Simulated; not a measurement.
# Na2S4Sb2Br4Be2, PBE: a self-consistent calculation at fixed positions

Program: an electronic-structure code (development build), plane waves with its own PAW datasets. The cell is a stack of two films. It was generated, and needn't be a real material.

## Input

Lengths are in Å, energies in eV and positions fractional. Keys for the starting density, mixing and convergence are left out.

```yaml
crystal:
  lattice:
    - [5.724035, -0.108944, 0.003478]
    - [-1.48425, 5.7508, -0.107767]
    - [0.006765, -0.199783, 11.199706]
  atoms:
    - { symbol: Na, position: [0.771955, 0.790402, 0.298367] }
    - { symbol: Na, position: [0.473841, 0.198014, 0.424827] }
    - { symbol: S, position: [0.317296, 0.807966, 0.29387] }
    - { symbol: S, position: [0.947719, 0.159557, 0.479311] }
    - { symbol: Sb, position: [0.060839, 0.419719, 0.188438] }
    - { symbol: Sb, position: [0.323607, 0.950766, 0.066654] }
    - { symbol: S, position: [0.50473, 0.37629, 0.185128] }
    - { symbol: S, position: [0.921823, 0.993028, 0.039466] }
    - { symbol: Br, position: [0.188002, 0.196079, 0.885321] }
    - { symbol: Br, position: [0.130517, 0.743703, 0.639747] }
    - { symbol: Br, position: [0.652724, 0.191804, 0.674226] }
    - { symbol: Br, position: [0.61789, 0.762996, 0.845809] }
    - { symbol: Be, position: [0.440159, 0.992212, 0.742149] }
    - { symbol: Be, position: [0.847871, 0.982361, 0.792195] }
kpoints:
  mp_grid: { grid: [3, 3, 2], shift: [0.5, 0.0, 0.5] }
magnetization:
  spin_polarized: false
scf:
  occupations: { method: fermi_dirac }
  lower_state_search: "off"
hamiltonian:
  pseudopotentials: { kind: paw }
  xc: pbe
basis:
  ecutwfc: 420
```

## Result

- Free energy: -30868.6991 eV per cell, -2204.9071 eV per atom (its zero depends on the PAW datasets)
- Energy extrapolated to zero smearing: -30868.6306 eV per cell
- Valence electrons: 104
- k-points at the start of the run: 9
- Spin: not polarised

Electrons near each atom are the smooth valence density's integral over a sphere (radii in Å: Na 1.40, S 1.32, Sb 1.40, Br 1.40, Be 1.31). The spheres may overlap, only waves up to 11 Å⁻¹ are summed, and the values aren't ionic charges.

| Atom | Electrons |
|---|---|
| Na 1 | 8.29 |
| Na 2 | 8.26 |
| S 3 | 5.26 |
| S 4 | 5.08 |
| Sb 5 | 12.86 |
| Sb 6 | 12.98 |
| S 7 | 5.22 |
| S 8 | 5.41 |
| Br 9 | 6.22 |
| Br 10 | 6.06 |
| Br 11 | 6.42 |
| Br 12 | 6.41 |
| Be 13 | 2.91 |
| Be 14 | 2.63 |

Long-wave Fourier components of the smooth valence density, as its integral over the cell times exp(-iG·r), in electrons:

| h k l | d, Å | Re | Im |
|---|---|---|---|
| 0 0 1 | 11.194 | 10.3 | -20.0 |
| 0 1 0 | 5.719 | 18.0 | -3.88 |
| 0 0 2 | 5.597 | -8.75 | -7.81 |
| 1 0 0 | 5.515 | -0.35 | -9.96 |
| 0 1 -1 | 5.170 | 5.17 | -1.98 |
| 0 1 1 | 5.019 | 4.44 | 12.5 |
| 1 0 -1 | 4.964 | 8.29 | -8.09 |
| 1 0 1 | 4.931 | -3.02 | -14.8 |
| 1 -1 0 | 4.641 | -6.37 | -2.47 |
| 1 -1 1 | 4.322 | 3.97 | 5.26 |
| 1 -1 -1 | 4.253 | 2.74 | 1.80 |
| 0 1 -2 | 4.075 | 18.6 | -13.5 |
| 1 0 -2 | 3.945 | 7.92 | 1.42 |
| 0 1 2 | 3.929 | 15.4 | -4.34 |

This state isn't known to be the ground state.
